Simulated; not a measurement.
# Ni, PBE: a self-consistent calculation at fixed positions

Program: an electronic-structure code (development build), plane waves with its own PAW datasets. The system is an isolated atom, molecule or cluster in a periodic box.

## Input

Lengths are in Å, energies in eV and positions fractional. Keys for the starting density, mixing and convergence are left out.

```yaml
crystal:
  lattice:
    - [7.572207, 0.0, 0.0]
    - [0.0, 9.14453, 0.0]
    - [0.0, 0.0, 5.260078]
  atoms:
    - { symbol: Ni, position: [0.833368, 0.119152, 0.559672] }
kpoints:
  mp_grid: { grid: [1, 1, 1], shift: [0.0, 0.0, 0.0] }
magnetization:
  spin_polarized: false
scf:
  occupations: { method: fermi_dirac }
  lower_state_search: "off"
hamiltonian:
  pseudopotentials: { kind: paw }
  xc: pbe
basis:
  ecutwfc: 420
```

## Result

- Free energy: -5834.9266 eV per cell, -5834.9266 eV per atom (its zero depends on the PAW datasets)
- Energy extrapolated to zero smearing: -5834.6893 eV per cell
- Valence electrons: 18
- k-points at the start of the run: 1
- Spin: not polarised

Electrons near each atom are the smooth valence density's integral over a sphere (radii in Å: Ni 1.38). The spheres may overlap, only waves up to 11 Å⁻¹ are summed, and the values aren't ionic charges.

| Atom | Electrons |
|---|---|
| Ni 1 | 16.78 |

Long-wave Fourier components of the smooth valence density, as its integral over the cell times exp(-iG·r), in electrons:

| h k l | d, Å | Re | Im |
|---|---|---|---|
| 0 1 0 | 9.145 | 12.7 | -11.8 |
| 1 0 0 | 7.572 | 8.52 | 14.7 |
| 1 1 0 | 5.832 | 15.7 | 4.84 |
| 1 -1 0 | 5.832 | -3.67 | 16.0 |
| 0 0 1 | 5.260 | -15.0 | 5.88 |
| 0 2 0 | 4.572 | 1.15 | -15.7 |
| 0 1 1 | 4.560 | -6.74 | 14.1 |
| 0 1 -1 | 4.560 | -14.5 | 5.69 |
| 1 0 1 | 4.320 | -12.0 | -9.58 |
| 1 0 -1 | 4.320 | -2.28 | -15.2 |
| 1 2 0 | 3.914 | 13.6 | -6.55 |
| 1 -2 0 | 3.914 | -12.4 | 8.47 |
| 1 1 1 | 3.906 | -14.9 | 1.15 |
| 1 1 -1 | 3.906 | -11.7 | -9.33 |

This state isn't known to be the ground state.
